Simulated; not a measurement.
# Os16, BLYP: a self-consistent calculation at fixed positions

Program: an electronic-structure code (development build), plane waves with its own PAW datasets. The cell is a slab in vacuum. It was generated, and needn't be a real material.

## Input

Lengths are in Å, energies in eV and positions fractional. Keys for the starting density, mixing and convergence are left out.

```yaml
crystal:
  lattice:
    - [2.689493, 0.0, 0.0]
    - [-0.005691, 4.237937, 0.0]
    - [0.0, 0.0, 34.03662212]
  atoms:
    - { symbol: Os, position: [0.469847, 0.215019, 0.24973101] }
    - { symbol: Os, position: [0.058534, 0.237323, 0.32037] }
    - { symbol: Os, position: [0.499749, 0.279738, 0.39106072] }
    - { symbol: Os, position: [0.022226, 0.271057, 0.45559583] }
    - { symbol: Os, position: [0.520882, 0.226826, 0.52459814] }
    - { symbol: Os, position: [0.959157, 0.232727, 0.59582225] }
    - { symbol: Os, position: [0.518201, 0.229352, 0.66207393] }
    - { symbol: Os, position: [0.034974, 0.244023, 0.73020654] }
    - { symbol: Os, position: [0.00358, 0.77984, 0.27538374] }
    - { symbol: Os, position: [0.481644, 0.783914, 0.34284829] }
    - { symbol: Os, position: [0.987858, 0.762058, 0.41222343] }
    - { symbol: Os, position: [0.501498, 0.737032, 0.47935622] }
    - { symbol: Os, position: [0.964954, 0.767574, 0.54906083] }
    - { symbol: Os, position: [0.436636, 0.721838, 0.61187861] }
    - { symbol: Os, position: [0.076493, 0.718767, 0.68850962] }
    - { symbol: Os, position: [0.49919, 0.759186, 0.75026899] }
kpoints:
  mp_grid: { grid: [7, 4, 1], shift: [0.0, 0.5, 0.0] }
magnetization:
  spin_polarized: false
scf:
  occupations: { method: fermi_dirac }
  lower_state_search: "off"
hamiltonian:
  pseudopotentials: { kind: paw }
  xc: blyp
efield:
  axis: 3
  dipole_correction: true
basis:
  ecutwfc: 420
```

## Result

- Free energy: -182540.5015 eV per cell, -11408.7813 eV per atom (its zero depends on the PAW datasets)
- Energy extrapolated to zero smearing: -182540.2981 eV per cell
- Valence electrons: 256
- k-points at the start of the run: 14
- Spin: not polarised

Electrons near each atom are the smooth valence density's integral over a sphere (radii in Å: Os 1.40). The spheres may overlap, only waves up to 11 Å⁻¹ are summed, and the values aren't ionic charges.

| Atom | Electrons |
|---|---|
| Os 1 | 15.03 |
| Os 2 | 15.49 |
| Os 3 | 15.50 |
| Os 4 | 15.58 |
| Os 5 | 15.43 |
| Os 6 | 15.57 |
| Os 7 | 15.39 |
| Os 8 | 15.38 |
| Os 9 | 15.35 |
| Os 10 | 15.50 |
| Os 11 | 15.53 |
| Os 12 | 15.48 |
| Os 13 | 15.58 |
| Os 14 | 15.54 |
| Os 15 | 15.54 |
| Os 16 | 15.26 |

Long-wave Fourier components of the smooth valence density, as its integral over the cell times exp(-iG·r), in electrons:

| h k l | d, Å | Re | Im |
|---|---|---|---|
| 0 0 1 | 34.037 | -148 | 2.44 |
| 0 0 2 | 17.018 | -21.2 | 0.38 |
| 0 0 3 | 11.345 | 44.1 | -3.39 |
| 0 0 4 | 8.509 | 21.8 | 0.84 |
| 0 0 5 | 6.807 | -21.5 | 2.59 |
| 0 0 6 | 5.673 | -24.4 | -0.32 |
| 0 0 7 | 4.862 | 18.1 | -4.36 |
| 0 0 8 | 4.255 | 15.5 | 4.42 |
| 0 1 0 | 4.238 | 7.03 | -0.16 |
| 0 1 1 | 4.205 | -8.40 | -6.13 |
| 0 1 -1 | 4.205 | 6.15 | 5.72 |
| 0 1 2 | 4.112 | -8.46 | 1.63 |
| 0 1 -2 | 4.112 | -3.21 | -0.34 |
| 0 1 3 | 3.970 | 8.55 | 7.01 |

This state isn't known to be the ground state.
